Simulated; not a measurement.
# NbSrF6, PBEsol +U with spin-orbit coupling: a self-consistent calculation at fixed positions

Program: an electronic-structure code (development build), plane waves with its own PAW datasets. The cell is a known structure type with other elements put in, at an estimated volume. It was generated, and needn't be a real material.

## Input

Lengths are in Å, energies in eV and positions fractional. Keys for the starting density, mixing and convergence are left out.

```yaml
crystal:
  lattice:
    - [2.7886903, 4.83015159, 0.0]
    - [-2.7886903, 4.83015159, 0.0]
    - [0.0, -3.22010072, 4.93107931]
  atoms:
    - { symbol: Nb, position: [0.0, 0.0, 0.0], spin: 1, spin_axis: [0.0, -0.54677, 0.83729] }
    - { symbol: Sr, position: [0.5, 0.5, 0.5] }
    - { symbol: F, position: [0.22, 0.63, 0.775] }
    - { symbol: F, position: [0.925, 0.22, 0.775] }
    - { symbol: F, position: [0.63, 0.925, 0.775] }
    - { symbol: F, position: [0.78, 0.37, 0.225] }
    - { symbol: F, position: [0.075, 0.78, 0.225] }
    - { symbol: F, position: [0.37, 0.075, 0.225] }
kpoints:
  mp_grid: { grid: [4, 4, 4], shift: [0.0, 0.0, 0.0] }
magnetization:
  noncollinear: true
  spin_orbit: true
scf:
  occupations: { method: fermi_dirac }
hamiltonian:
  pseudopotentials: { kind: paw_fr }
  xc: pbesol
  hubbard:
    projectors: all-electron-ortho-atomic
    sites: [{ species: Nb, l: d, u_eff: 0.7 }]
basis:
  ecutwfc: 420
```

## Result

- Free energy: -12801.1380 eV per cell, -1600.1422 eV per atom (its zero depends on the PAW datasets)
- Energy extrapolated to zero smearing: -12801.1176 eV per cell
- Valence electrons: 65
- k-points at the start of the run: 36
- Spin: spinor wavefunctions
- Total spin moment of the cell: about (0.0, 0.0, 0.5) μB

Electrons near each atom are the smooth valence density's integral over a sphere (radii in Å: Nb 1.40, Sr 1.40, F 0.96). The spheres may overlap, only waves up to 11 Å⁻¹ are summed, and the values aren't ionic charges. The spin moments are the program's own, under a smooth weight round each atom that overlaps its neighbours', so an atom can show some of a neighbour's spin and they needn't add up to the total.

| Atom | Electrons | Spin moment (x, y, z), μB |
|---|---|---|
| Nb 1 | 11.85 | -0.01, 0.02, 0.34 |
| Sr 2 | 8.08 | 0.00, 0.00, 0.00 |
| F 3 | 6.73 | -0.01, 0.00, 0.03 |
| F 4 | 6.73 | 0.00, -0.02, 0.04 |
| F 5 | 6.73 | 0.00, 0.03, 0.04 |
| F 6 | 6.73 | -0.01, 0.00, 0.03 |
| F 7 | 6.73 | 0.00, -0.02, 0.04 |
| F 8 | 6.73 | 0.00, 0.03, 0.04 |

Eigenvalues of the Hubbard occupation matrices (spin and orbital together):

- Nb 1 4d: 0.17 0.19 0.20 0.20 0.23 0.26 0.27 0.27 0.27 0.93

Long-wave Fourier components of the smooth valence density, as its integral over the cell times exp(-iG·r), in electrons:

| h k l | d, Å | Re | Im |
|---|---|---|---|
| 0 0 1 | 4.931 | 8.60 | 0.00 |
| 0 1 0 | 4.592 | 7.52 | 0.00 |
| 1 0 0 | 4.592 | 7.52 | 0.00 |
| 1 1 -1 | 4.592 | 7.51 | 0.00 |
| 0 1 -1 | 4.044 | 17.8 | 0.00 |
| 1 0 -1 | 4.044 | 17.8 | 0.00 |
| 1 1 0 | 4.044 | 17.8 | 0.00 |
| 0 1 1 | 2.936 | 9.52 | 0.00 |
| 1 0 1 | 2.936 | 9.54 | 0.00 |
| 1 1 -2 | 2.936 | 9.52 | 0.00 |
| 1 -1 0 | 2.789 | -4.25 | 0.00 |
| 1 2 -1 | 2.789 | -4.26 | 0.00 |
| 2 1 -1 | 2.789 | -4.26 | 0.00 |
| 0 1 -2 | 2.523 | -1.42 | 0.00 |

This state isn't known to be the ground state.
